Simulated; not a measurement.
# HoSe, r2SCAN: a self-consistent calculation at fixed positions

Program: an electronic-structure code (development build), plane waves with its own PAW datasets. The cell is a known structure type with other elements put in, then strained and with its atoms displaced. It was generated, and needn't be a real material.

## Input

Lengths are in Å, energies in eV and positions fractional. Keys for the starting density, mixing and convergence are left out.

```yaml
crystal:
  lattice:
    - [-0.051944, 2.840947, 2.773395]
    - [2.824877, -0.01538, 2.736832]
    - [2.833468, 2.812975, -0.023972]
  atoms:
    - { symbol: Ho, position: [0.012467, 0.97618, 0.02488] }
    - { symbol: Se, position: [0.515914, 0.517797, 0.454746] }
kpoints:
  mp_grid: { grid: [6, 6, 6], shift: [0.0, 0.0, 0.5] }
magnetization:
  spin_polarized: false
scf:
  occupations: { method: gaussian, width: 0.0144 }
  lower_state_search: standard
hamiltonian:
  pseudopotentials: { kind: paw }
  xc: r2scan
basis:
  ecutwfc: 500
```

## Result

- Free energy: -16810.0158 eV per cell, -8405.0079 eV per atom (its zero depends on the PAW datasets)
- Energy extrapolated to zero smearing: -16810.0140 eV per cell
- Valence electrons: 37
- k-points at the start of the run: 108
- Spin: not polarised

Electrons near each atom are the smooth valence density's integral over a sphere (radii in Å: Ho 1.40, Se 1.40). The spheres may overlap, only waves up to 11 Å⁻¹ are summed, and the values aren't ionic charges.

| Atom | Electrons |
|---|---|
| Ho 1 | 19.06 |
| Se 2 | 15.34 |

Long-wave Fourier components of the smooth valence density, as its integral over the cell times exp(-iG·r), in electrons:

| h k l | d, Å | Re | Im |
|---|---|---|---|
| 1 0 0 | 3.299 | 2.83 | 0.03 |
| 0 0 1 | 3.256 | 3.09 | -5.50 |
| 0 1 0 | 3.242 | 2.70 | 3.43 |
| 1 1 1 | 3.219 | 2.76 | -2.05 |
| 0 1 1 | 2.854 | 23.6 | 1.73 |
| 1 0 1 | 2.834 | 23.1 | -1.10 |
| 1 1 0 | 2.767 | 22.9 | -1.27 |
| 1 -1 0 | 2.027 | 17.2 | -2.06 |
| 1 0 -1 | 2.008 | 16.7 | -2.20 |
| 1 1 2 | 1.996 | 16.4 | 0.46 |
| 2 1 1 | 1.984 | 16.9 | -1.73 |
| 0 1 -1 | 1.976 | 15.9 | -0.17 |
| 1 2 1 | 1.966 | 16.8 | 0.29 |
| 1 -1 -1 | 1.734 | 1.38 | 1.22 |

This state isn't known to be the ground state.
